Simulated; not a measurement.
# CuO2Ca2Cl2, PBE +U: a self-consistent calculation at fixed positions

Program: an electronic-structure code (development build), plane waves with its own PAW datasets. The cell is a known structure type with other elements put in, then strained and with its atoms displaced. It was generated, and needn't be a real material.

## Input

Lengths are in Å, energies in eV and positions fractional. Keys for the starting density, mixing and convergence are left out.

```yaml
crystal:
  lattice:
    - [0.016111, 3.846265, 0.069055]
    - [3.790222, 0.016111, -0.018023]
    - [1.943315, 1.777359, -8.405841]
  atoms:
    - { symbol: Cu, position: [0.996601, 0.987496, 0.002726], spin: 1.0 }
    - { symbol: O, position: [0.491322, 0.010283, 0.9911], spin: 0.0 }
    - { symbol: O, position: [0.975315, 0.498911, 0.00911], spin: 0.0 }
    - { symbol: Ca, position: [0.426923, 0.386991, 0.179743], spin: 0.0 }
    - { symbol: Ca, position: [0.581475, 0.626879, 0.820473], spin: 0.0 }
    - { symbol: Cl, position: [0.195817, 0.147157, 0.662291], spin: 0.0 }
    - { symbol: Cl, position: [0.827918, 0.83737, 0.343983], spin: 0.0 }
kpoints:
  mp_grid: { grid: [5, 5, 2], shift: [0.0, 0.0, 0.0] }
magnetization:
  spin_polarized: true
scf:
  occupations: { method: gaussian, width: 0.1989 }
hamiltonian:
  pseudopotentials: { kind: paw }
  xc: pbe
  hubbard:
    projectors: all-electron-ortho-atomic
    sites: [{ species: Cu, l: d, u_eff: 5.38 }]
basis:
  ecutwfc: 420
```

## Result

- Free energy: -13560.6633 eV per cell, -1937.2376 eV per atom (its zero depends on the PAW datasets)
- Energy extrapolated to zero smearing: -13560.6587 eV per cell
- Valence electrons: 65
- k-points at the start of the run: 26
- Spin: collinear, with every site's spin moment under 0.01 μB

Electrons near each atom are the smooth valence density's integral over a sphere (radii in Å: Cu 1.40, O 0.95, Ca 1.40, Cl 1.28). The spheres may overlap, only waves up to 11 Å⁻¹ are summed, and the values aren't ionic charges.

| Atom | Electrons |
|---|---|
| Cu 1 | 19.49 |
| O 2 | 5.71 |
| O 3 | 5.72 |
| Ca 4 | 8.51 |
| Ca 5 | 8.53 |
| Cl 6 | 6.23 |
| Cl 7 | 6.21 |

Eigenvalues of the Hubbard occupation matrices (spin up; spin down):

- Cu 1 3d: 0.79 0.98 1.00 1.00 1.00; 0.79 0.98 1.00 1.00 1.00

Long-wave Fourier components of the smooth valence density, as its integral over the cell times exp(-iG·r), in electrons:

| h k l | d, Å | Re | Im |
|---|---|---|---|
| 0 0 1 | 8.427 | 30.6 | -0.18 |
| 0 0 2 | 4.213 | 13.8 | -0.39 |
| 1 0 0 | 3.778 | 7.74 | 0.89 |
| 1 0 1 | 3.719 | 10.3 | -0.20 |
| 0 1 1 | 3.705 | 7.05 | 1.84 |
| 0 1 0 | 3.690 | 11.2 | 1.53 |
| 1 0 -1 | 3.228 | 7.50 | 2.03 |
| 0 1 2 | 3.156 | 6.41 | 1.35 |
| 0 1 -1 | 3.128 | 10.7 | -0.13 |
| 1 0 2 | 3.120 | 9.59 | 0.01 |
| 0 0 3 | 2.809 | 18.4 | -1.10 |
| 1 1 1 | 2.711 | 21.6 | -0.48 |
| 1 -1 0 | 2.687 | 21.0 | -2.46 |
| 1 1 0 | 2.595 | 5.75 | 0.57 |

This state isn't known to be the ground state.
